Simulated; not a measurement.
# Ga4Cl, r2SCAN: a self-consistent calculation at fixed positions

Program: an electronic-structure code (development build), plane waves with its own PAW datasets. The cell is a known structure type with other elements put in, at an estimated volume. It was generated, and needn't be a real material.

## Input

Lengths are in Å, energies in eV and positions fractional. Keys for the starting density, mixing and convergence are left out.

```yaml
crystal:
  lattice:
    - [0.0, 4.42707, 0.0]
    - [4.42707, 0.0, 0.0]
    - [2.213535, 2.213535, -5.247437]
  atoms:
    - { symbol: Ga, position: [0.75, 0.25, 0.5] }
    - { symbol: Ga, position: [0.25, 0.75, 0.5] }
    - { symbol: Ga, position: [0.377, 0.377, 0.246] }
    - { symbol: Ga, position: [0.623, 0.623, 0.754] }
    - { symbol: Cl, position: [0.0, 0.0, 0.0] }
kpoints:
  mp_grid: { grid: [5, 5, 4], shift: [0.0, 0.0, 0.5] }
magnetization:
  spin_polarized: false
scf:
  occupations: { method: methfessel_paxton, width: 0.0566 }
  lower_state_search: "off"
hamiltonian:
  pseudopotentials: { kind: paw }
  xc: r2scan
basis:
  ecutwfc: 500
```

## Result

- Free energy: -16244.7118 eV per cell, -3248.9424 eV per atom (its zero depends on the PAW datasets)
- Energy extrapolated to zero smearing: -16244.7115 eV per cell
- Valence electrons: 59
- k-points at the start of the run: 30
- Spin: not polarised

Electrons near each atom are the smooth valence density's integral over a sphere (radii in Å: Ga 1.40, Cl 1.28). The spheres may overlap, only waves up to 11 Å⁻¹ are summed, and the values aren't ionic charges.

| Atom | Electrons |
|---|---|
| Ga 1 | 11.98 |
| Ga 2 | 11.98 |
| Ga 3 | 12.02 |
| Ga 4 | 12.02 |
| Cl 5 | 6.12 |

Long-wave Fourier components of the smooth valence density, as its integral over the cell times exp(-iG·r), in electrons:

| h k l | d, Å | Re | Im |
|---|---|---|---|
| 0 0 1 | 5.247 | -16.3 | 0.00 |
| 0 1 0 | 4.079 | -10.0 | 0.00 |
| 0 1 1 | 4.079 | -10.0 | 0.00 |
| 1 0 0 | 4.079 | -10.0 | 0.00 |
| 1 0 1 | 4.079 | -10.0 | 0.00 |
| 1 1 1 | 3.130 | 3.86 | 0.00 |
| 1 -1 0 | 3.130 | 3.87 | 0.00 |
| 0 1 2 | 2.745 | 14.8 | 0.00 |
| 0 1 -1 | 2.745 | 14.8 | 0.00 |
| 1 0 2 | 2.745 | 14.8 | 0.00 |
| 1 0 -1 | 2.745 | 14.8 | 0.00 |
| 1 1 0 | 2.688 | 20.4 | 0.00 |
| 1 1 2 | 2.688 | 20.4 | 0.00 |
| 1 -1 1 | 2.688 | 20.4 | 0.00 |

This state isn't known to be the ground state.
